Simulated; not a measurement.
# Cd2O2Cl2H2, B3LYP: a self-consistent calculation at fixed positions

Program: an electronic-structure code (development build), plane waves with its own PAW datasets. The cell matches entry 1520991 of the Crystallography Open Database, at 1.016 times its volume per atom.

## Input

Lengths are in Å, energies in eV and positions fractional. Keys for the starting density, mixing and convergence are left out.

```yaml
crystal:
  lattice:
    - [3.683667, 0.0, 0.0]
    - [-1.841834, 3.19015, 0.0]
    - [0.0, 0.0, 10.28317]
  atoms:
    - { symbol: Cd, position: [0.3333, 0.6667, 0.00791] }
    - { symbol: Cd, position: [0.6666, 0.3333, 0.50791] }
    - { symbol: O, position: [0.0, 0.0, 0.0892] }
    - { symbol: O, position: [0.0, 0.0, 0.5892] }
    - { symbol: Cl, position: [0.3333, 0.6667, 0.3433] }
    - { symbol: Cl, position: [0.6666, 0.3333, 0.8433] }
    - { symbol: H, position: [0.0, 0.0, 0.18] }
    - { symbol: H, position: [0.0, 0.0, 0.68] }
kpoints:
  mp_grid: { grid: [4, 4, 1], shift: [0, 0, 0] }
magnetization:
  spin_polarized: false
scf:
  occupations: { method: fermi_dirac, width: 0.0488 }
hamiltonian:
  pseudopotentials: { kind: paw }
  xc: b3lyp
basis:
  ecutwfc: 420
```

## Result

The hybrid ran on the mesh above. Its free energy and density were then corrected to a 6×6×2 mesh, by adding the change that a BLYP run showed between the two meshes.

- Free energy: -19881.4516 eV per cell, -2485.1815 eV per atom (its zero depends on the PAW datasets)
- Valence electrons: 68
- k-points at the start of the run: 7
- Spin: not polarised

Electrons near each atom are the smooth valence density's integral over a sphere (radii in Å: Cd 1.40, O 0.95, Cl 1.28, H 0.66). The spheres may overlap, only waves up to 11 Å⁻¹ are summed, and the values aren't ionic charges.

| Atom | Electrons |
|---|---|
| Cd 1 | 18.59 |
| Cd 2 | 18.59 |
| O 3 | 5.88 |
| O 4 | 5.88 |
| Cl 5 | 6.26 |
| Cl 6 | 6.26 |
| H 7 | 1.15 |
| H 8 | 1.15 |

Long-wave Fourier components of the smooth valence density, as its integral over the cell times exp(-iG·r), in electrons:

| h k l | d, Å | Re | Im |
|---|---|---|---|
| 0 0 2 | 5.142 | 33.4 | -4.16 |
| 0 1 0 | 3.190 | -7.32 | 0.00 |
| 1 0 0 | 3.190 | -7.33 | -0.01 |
| 1 -1 0 | 3.190 | -7.33 | -0.01 |
| 0 1 1 | 3.047 | 6.38 | 20.0 |
| 0 1 -1 | 3.047 | -6.38 | 20.0 |
| 1 0 1 | 3.047 | -6.36 | -20.0 |
| 1 0 -1 | 3.047 | 6.38 | -20.0 |
| 1 -1 1 | 3.047 | 6.36 | 20.0 |
| 1 -1 -1 | 3.047 | -6.38 | 20.0 |
| 0 1 2 | 2.711 | -8.20 | -9.92 |
| 0 1 -2 | 2.711 | -8.20 | 9.92 |
| 1 0 2 | 2.711 | -8.21 | -9.93 |
| 1 0 -2 | 2.711 | -8.21 | 9.92 |

This state isn't known to be the ground state.
